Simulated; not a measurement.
# Rh4O8Mg2, r2SCAN: a self-consistent calculation at fixed positions

Program: an electronic-structure code (development build), plane waves with its own PAW datasets. The cell is a slab in vacuum. It was generated, and needn't be a real material.

## Input

Lengths are in Å, energies in eV and positions fractional. Keys for the starting density, mixing and convergence are left out.

```yaml
crystal:
  lattice:
    - [5.944191, 0.0, 0.0]
    - [2.967127, 5.151152, 0.0]
    - [0.0, 0.0, 16.716058]
  atoms:
    - { symbol: Rh, position: [0.758373, 0.765264, 0.130315] }
    - { symbol: Rh, position: [0.769183, 0.258409, 0.12986] }
    - { symbol: Rh, position: [0.266572, 0.758992, 0.131234] }
    - { symbol: Rh, position: [0.919495, 0.93798, 0.282076] }
    - { symbol: O, position: [0.444136, 0.447811, 0.055776] }
    - { symbol: O, position: [0.084477, 0.614856, 0.206921] }
    - { symbol: O, position: [0.917988, 0.444534, 0.057525] }
    - { symbol: O, position: [0.930173, 0.939149, 0.060057] }
    - { symbol: O, position: [0.436942, 0.923671, 0.057305] }
    - { symbol: O, position: [0.085708, 0.089477, 0.204374] }
    - { symbol: O, position: [0.599147, 0.599811, 0.203437] }
    - { symbol: O, position: [0.605769, 0.087597, 0.204432] }
    - { symbol: Mg, position: [0.261549, 0.26438, 0.244111] }
    - { symbol: Mg, position: [0.274962, 0.261977, 0.018997] }
kpoints:
  mp_grid: { grid: [4, 4, 1], shift: [0.0, 0.0, 0.0] }
magnetization:
  spin_polarized: false
scf:
  occupations: { method: gaussian, width: 0.011 }
  lower_state_search: "off"
hamiltonian:
  pseudopotentials: { kind: paw }
  xc: r2scan
basis:
  ecutwfc: 500
```

## Result

- Free energy: -34053.2309 eV per cell, -2432.3736 eV per atom (its zero depends on the PAW datasets)
- Energy extrapolated to zero smearing: -34053.2291 eV per cell
- Valence electrons: 136
- k-points at the start of the run: 10
- Spin: not polarised

Electrons near each atom are the smooth valence density's integral over a sphere (radii in Å: Rh 1.40, O 0.95, Mg 1.40). The spheres may overlap, only waves up to 11 Å⁻¹ are summed, and the values aren't ionic charges.

| Atom | Electrons |
|---|---|
| Rh 1 | 16.42 |
| Rh 2 | 16.41 |
| Rh 3 | 16.36 |
| Rh 4 | 16.07 |
| O 5 | 5.64 |
| O 6 | 5.70 |
| O 7 | 5.63 |
| O 8 | 5.58 |
| O 9 | 5.65 |
| O 10 | 5.71 |
| O 11 | 5.59 |
| O 12 | 5.71 |
| Mg 13 | 9.69 |
| Mg 14 | 9.70 |

Long-wave Fourier components of the smooth valence density, as its integral over the cell times exp(-iG·r), in electrons:

| h k l | d, Å | Re | Im |
|---|---|---|---|
| 0 0 1 | 16.716 | 70.1 | -95.2 |
| 0 0 2 | 8.358 | -20.1 | -72.3 |
| 0 0 3 | 5.572 | -24.7 | -15.1 |
| 0 1 0 | 5.151 | 13.4 | 4.95 |
| 1 0 0 | 5.151 | 11.6 | 6.55 |
| 1 1 0 | 5.146 | 8.00 | 10.9 |
| 0 1 1 | 4.923 | 4.97 | -12.6 |
| 0 1 -1 | 4.923 | -10.0 | 14.4 |
| 1 0 1 | 4.922 | 5.18 | -11.4 |
| 1 0 -1 | 4.922 | -12.3 | 13.5 |
| 1 1 1 | 4.919 | 10.6 | -13.3 |
| 1 1 -1 | 4.919 | -10.0 | 7.26 |
| 0 1 2 | 4.385 | -2.86 | -2.42 |
| 0 1 -2 | 4.385 | -21.9 | -9.20 |

This state isn't known to be the ground state.
